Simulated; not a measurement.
# BaTiO3, a composed functional: a self-consistent calculation at fixed positions

Program: an electronic-structure code (development build), plane waves with its own PAW datasets. The cell matches entry 9015616 of the Crystallography Open Database, at 1.024 times its volume per atom.

## Input

Lengths are in Å, energies in eV and positions fractional. Keys for the starting density, mixing and convergence are left out.

```yaml
crystal:
  lattice:
    - [4.03495624, 0.0, 0.0]
    - [0.01105619, 4.03493608, 0.0]
    - [0.01105619, 0.01102596, 4.034926]
  atoms:
    - { symbol: Ba, position: [0.0, 0.0, 0.0] }
    - { symbol: Ti, position: [0.4847, 0.4847, 0.4847], spin: 1.0 }
    - { symbol: O, position: [0.5088, 0.5088, 0.0183] }
    - { symbol: O, position: [0.0183, 0.5088, 0.5088] }
    - { symbol: O, position: [0.5088, 0.0183, 0.5088] }
kpoints:
  mp_grid: { grid: [3, 3, 3], shift: [0, 0, 0] }
magnetization:
  spin_polarized: true
scf:
  occupations: { method: fermi_dirac, width: 0.0914 }
hamiltonian:
  pseudopotentials: { kind: paw }
  xc:
    exchange: pbe
    correlation: pbe
    exx: { coeff: 0.171, omega: 0.134 }
basis:
  ecutwfc: 420
```

## Result

The hybrid ran on the mesh above. Its free energy and density were then corrected to a 5×5×5 mesh, by adding the change that a PBE run showed between the two meshes.

- Free energy: -10162.2550 eV per cell, -2032.4510 eV per atom (its zero depends on the PAW datasets)
- Valence electrons: 40
- k-points at the start of the run: 6
- Spin: collinear, with every site's spin moment under 0.01 μB

Electrons near each atom are the smooth valence density's integral over a sphere (radii in Å: Ba 1.40, Ti 1.40, O 0.95). The spheres may overlap, only waves up to 11 Å⁻¹ are summed, and the values aren't ionic charges.

| Atom | Electrons |
|---|---|
| Ba 1 | 7.42 |
| Ti 2 | 11.76 |
| O 3 | 5.73 |
| O 4 | 5.73 |
| O 5 | 5.73 |

Long-wave Fourier components of the smooth valence density, as its integral over the cell times exp(-iG·r), in electrons:

| h k l | d, Å | Re | Im |
|---|---|---|---|
| 1 0 0 | 4.035 | -8.50 | -0.88 |
| 0 0 1 | 4.035 | -8.50 | -0.88 |
| 0 1 0 | 4.035 | -8.50 | -0.88 |
| 1 0 1 | 2.857 | 5.53 | 2.37 |
| 1 1 0 | 2.857 | 5.53 | 2.37 |
| 0 1 1 | 2.857 | 5.53 | 2.37 |
| 0 1 -1 | 2.849 | 5.54 | 0.00 |
| 1 0 -1 | 2.849 | 5.54 | 0.00 |
| 1 -1 0 | 2.849 | 5.54 | 0.00 |
| 1 1 1 | 2.336 | 7.19 | -4.16 |
| 1 1 -1 | 2.327 | 7.16 | -1.39 |
| 1 -1 1 | 2.327 | 7.16 | -1.39 |
| 1 -1 -1 | 2.327 | 7.16 | 1.39 |
| 2 0 0 | 2.018 | 14.8 | -0.49 |

This state isn't known to be the ground state.
